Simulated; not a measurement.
# Sr2O6NH3, PBE: a self-consistent calculation at fixed positions

Program: an electronic-structure code (development build), plane waves with its own PAW datasets. The cell is a known structure type with other elements put in, at an estimated volume. It was generated, and needn't be a real material.

## Input

Lengths are in Å, energies in eV and positions fractional. Keys for the starting density, mixing and convergence are left out.

```yaml
crystal:
  lattice:
    - [3.358141, 5.816471, 0.0]
    - [-3.358141, 5.816471, 0.0]
    - [0.0, 0.0, 3.69785]
  atoms:
    - { symbol: Sr, position: [0.3333, 0.3334, 0.0] }
    - { symbol: Sr, position: [0.6667, 0.6666, 0.0] }
    - { symbol: O, position: [0.1796, 0.0, 0.0] }
    - { symbol: O, position: [0.0, 0.8204, 0.0] }
    - { symbol: O, position: [0.8204, 0.1796, 0.0] }
    - { symbol: "N", position: [0.0, 0.0, 0.0] }
    - { symbol: O, position: [0.4486, 0.5514, 0.5] }
    - { symbol: O, position: [0.5514, 0.0, 0.5] }
    - { symbol: O, position: [0.0, 0.4486, 0.5] }
    - { symbol: H, position: [0.308161, 0.691839, 0.5] }
    - { symbol: H, position: [0.691839, 0.0, 0.5] }
    - { symbol: H, position: [0.0, 0.308161, 0.5] }
kpoints:
  mp_grid: { grid: [3, 3, 5], shift: [0.0, 0.0, 0.0] }
magnetization:
  spin_polarized: false
scf:
  occupations: { method: gaussian, width: 0.234 }
  lower_state_search: "off"
hamiltonian:
  pseudopotentials: { kind: paw }
  xc: pbe
total_charge: 1
basis:
  ecutwfc: 420
```

## Result

- Free energy: -10931.8893 eV per cell, -910.9908 eV per atom (its zero depends on the PAW datasets)
- Energy extrapolated to zero smearing: -10931.7882 eV per cell
- Valence electrons: 63
- k-points at the start of the run: 12
- Spin: not polarised

Electrons near each atom are the smooth valence density's integral over a sphere (radii in Å: Sr 1.40, O 0.95, N 1.02, H 0.66). The spheres may overlap, only waves up to 11 Å⁻¹ are summed, and the values aren't ionic charges.

| Atom | Electrons |
|---|---|
| Sr 1 | 7.95 |
| Sr 2 | 7.95 |
| O 3 | 6.05 |
| O 4 | 6.05 |
| O 5 | 6.05 |
| N 6 | 7.27 |
| O 7 | 5.77 |
| O 8 | 5.77 |
| O 9 | 5.77 |
| H 10 | 1.13 |
| H 11 | 1.13 |
| H 12 | 1.13 |

Long-wave Fourier components of the smooth valence density, as its integral over the cell times exp(-iG·r), in electrons:

| h k l | d, Å | Re | Im |
|---|---|---|---|
| 1 1 0 | 5.816 | 1.84 | 0.00 |
| 1 0 0 | 5.816 | 1.84 | 0.00 |
| 0 1 0 | 5.816 | 1.83 | 0.00 |
| 0 0 1 | 3.698 | 12.6 | 0.00 |
| 2 1 0 | 3.358 | 8.49 | -2.59 |
| 1 2 0 | 3.358 | 8.49 | 2.59 |
| 1 -1 0 | 3.358 | 8.49 | 2.59 |
| 1 0 1 | 3.121 | 10.6 | 0.00 |
| 1 0 -1 | 3.121 | 10.6 | 0.00 |
| 1 1 1 | 3.121 | 10.6 | 0.00 |
| 1 1 -1 | 3.121 | 10.6 | 0.00 |
| 0 1 1 | 3.121 | 10.6 | 0.00 |
| 0 1 -1 | 3.121 | 10.6 | 0.00 |
| 2 2 0 | 2.908 | 8.37 | 0.00 |

This state isn't known to be the ground state.
